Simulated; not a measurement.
# Na2B6P6, PBE: a self-consistent calculation at fixed positions

Program: an electronic-structure code (development build), plane waves with its own PAW datasets. The cell is a slab in vacuum. It was generated, and needn't be a real material.

## Input

Lengths are in Å, energies in eV and positions fractional. Keys for the starting density, mixing and convergence are left out.

```yaml
crystal:
  lattice:
    - [9.181263, 0.0, 0.0]
    - [0.188763, -8.548634, 0.0]
    - [0.0, 0.0, 21.00410077]
  atoms:
    - { symbol: Na, position: [0.997227, 0.411237, 0.44289708] }
    - { symbol: Na, position: [0.495188, 0.763256, 0.55423266] }
    - { symbol: B, position: [0.41634, 0.320158, 0.54458036] }
    - { symbol: B, position: [0.906712, 0.842074, 0.45892158] }
    - { symbol: B, position: [0.229724, 0.8323, 0.54232554] }
    - { symbol: B, position: [0.725449, 0.325906, 0.44492939] }
    - { symbol: B, position: [0.136818, 0.070474, 0.49229953] }
    - { symbol: B, position: [0.649105, 0.069824, 0.49650618] }
    - { symbol: P, position: [0.284364, 0.255394, 0.46620409] }
    - { symbol: P, position: [0.789479, 0.876071, 0.52932482] }
    - { symbol: P, position: [0.003097, 0.213866, 0.56060418] }
    - { symbol: P, position: [0.50346, 0.940381, 0.43939582] }
    - { symbol: P, position: [0.060512, 0.70152, 0.47640421] }
    - { symbol: P, position: [0.583378, 0.476177, 0.52408545] }
kpoints:
  mp_grid: { grid: [2, 2, 1], shift: [0.5, 0.5, 0.0] }
magnetization:
  spin_polarized: false
scf:
  occupations: { method: fermi_dirac }
hamiltonian:
  pseudopotentials: { kind: paw }
  xc: pbe
basis:
  ecutwfc: 420
efield:
  axis: 3
  dipole_correction: true
```

## Result

- Free energy: -8419.4789 eV per cell, -601.3913 eV per atom (its zero depends on the PAW datasets)
- Energy extrapolated to zero smearing: -8419.2822 eV per cell
- Valence electrons: 66
- k-points at the start of the run: 2
- Spin: not polarised

Electrons near each atom are the smooth valence density's integral over a sphere (radii in Å: Na 1.40, B 1.15, P 1.39). The spheres may overlap, only waves up to 11 Å⁻¹ are summed, and the values aren't ionic charges.

| Atom | Electrons |
|---|---|
| Na 1 | 8.28 |
| Na 2 | 8.33 |
| B 3 | 2.28 |
| B 4 | 2.76 |
| B 5 | 2.04 |
| B 6 | 1.99 |
| B 7 | 2.23 |
| B 8 | 2.27 |
| P 9 | 4.19 |
| P 10 | 4.46 |
| P 11 | 3.92 |
| P 12 | 4.02 |
| P 13 | 4.42 |
| P 14 | 4.18 |

Long-wave Fourier components of the smooth valence density, as its integral over the cell times exp(-iG·r), in electrons:

| h k l | d, Å | Re | Im |
|---|---|---|---|
| 0 0 1 | 21.004 | -62.3 | -0.64 |
| 0 0 2 | 10.502 | 52.1 | 1.10 |
| 1 0 0 | 9.179 | 0.40 | 0.74 |
| 0 1 0 | 8.549 | 1.25 | 0.97 |
| 1 0 1 | 8.411 | -0.10 | -4.86 |
| 1 0 -1 | 8.411 | -0.65 | 3.48 |
| 0 1 1 | 7.918 | -4.31 | 0.47 |
| 0 1 -1 | 7.918 | 1.87 | -2.66 |
| 0 0 3 | 7.001 | -37.7 | -1.26 |
| 1 0 2 | 6.911 | -0.08 | 8.63 |
| 1 0 -2 | 6.911 | 0.69 | -7.55 |
| 0 1 2 | 6.630 | 7.13 | -1.63 |
| 0 1 -2 | 6.630 | -4.70 | 4.36 |
| 1 1 0 | 6.326 | -7.27 | -7.60 |

This state isn't known to be the ground state.
